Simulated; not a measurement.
# Al2AuSe4, a composed functional: a self-consistent calculation at fixed positions

Program: an electronic-structure code (development build), plane waves with its own PAW datasets. The cell is a crystal's, with a point defect. It was generated, and needn't be a real material.

## Input

Lengths are in Å, energies in eV and positions fractional. Keys for the starting density, mixing and convergence are left out.

```yaml
crystal:
  lattice:
    - [-0.006252, 5.486206, 0.014019]
    - [5.479458, -0.006252, -0.000274]
    - [2.736882, 2.725699, -5.593556]
  atoms:
    - { symbol: Al, position: [0.488095, 0.559805, 0.996665] }
    - { symbol: Au, position: [0.001628, 0.941405, 0.028375] }
    - { symbol: Al, position: [0.76129, 0.279166, 0.486853] }
    - { symbol: Se, position: [0.400721, 0.357082, 0.721493] }
    - { symbol: Se, position: [0.579162, 0.078006, 0.293263] }
    - { symbol: Se, position: [0.82578, 0.854138, 0.763306] }
    - { symbol: Se, position: [0.1132, 0.605036, 0.238721] }
kpoints:
  mp_grid: { grid: [4, 4, 3], shift: [0.5, 0.0, 0.0] }
magnetization:
  spin_polarized: false
scf:
  occupations: { method: fermi_dirac }
  lower_state_search: "off"
hamiltonian:
  pseudopotentials: { kind: paw }
  xc: { exchange: r2scan, correlation: pbe }
basis:
  ecutwfc: 500
```

## Result

- Free energy: -36154.0785 eV per cell, -5164.8684 eV per atom (its zero depends on the PAW datasets)
- Energy extrapolated to zero smearing: -36154.0043 eV per cell
- Valence electrons: 89
- k-points at the start of the run: 24
- Spin: not polarised

Electrons near each atom are the smooth valence density's integral over a sphere (radii in Å: Al 1.40, Au 1.40, Se 1.40). The spheres may overlap, only waves up to 11 Å⁻¹ are summed, and the values aren't ionic charges.

| Atom | Electrons |
|---|---|
| Al 1 | 2.64 |
| Au 2 | 18.22 |
| Al 3 | 2.61 |
| Se 4 | 15.22 |
| Se 5 | 15.00 |
| Se 6 | 15.41 |
| Se 7 | 15.96 |

Long-wave Fourier components of the smooth valence density, as its integral over the cell times exp(-iG·r), in electrons:

| h k l | d, Å | Re | Im |
|---|---|---|---|
| 0 0 1 | 5.600 | 11.9 | -2.67 |
| 1 0 0 | 4.937 | 7.67 | 2.98 |
| 0 1 1 | 4.922 | 14.1 | 9.08 |
| 0 1 0 | 4.922 | 14.0 | 6.83 |
| 1 0 1 | 4.917 | 13.5 | -7.91 |
| 1 -1 0 | 3.881 | 12.2 | -5.37 |
| 1 1 1 | 3.873 | 13.4 | 3.47 |
| 1 -1 -1 | 3.196 | 12.6 | -45.6 |
| 1 1 0 | 3.191 | -0.22 | 46.3 |
| 1 -1 1 | 3.185 | 14.5 | 38.6 |
| 1 1 2 | 3.180 | 24.1 | -43.9 |
| 1 0 -1 | 3.094 | 22.3 | 4.59 |
| 0 1 2 | 3.086 | 10.8 | 6.94 |
| 0 1 -1 | 3.085 | 7.07 | 11.8 |

This state isn't known to be the ground state.
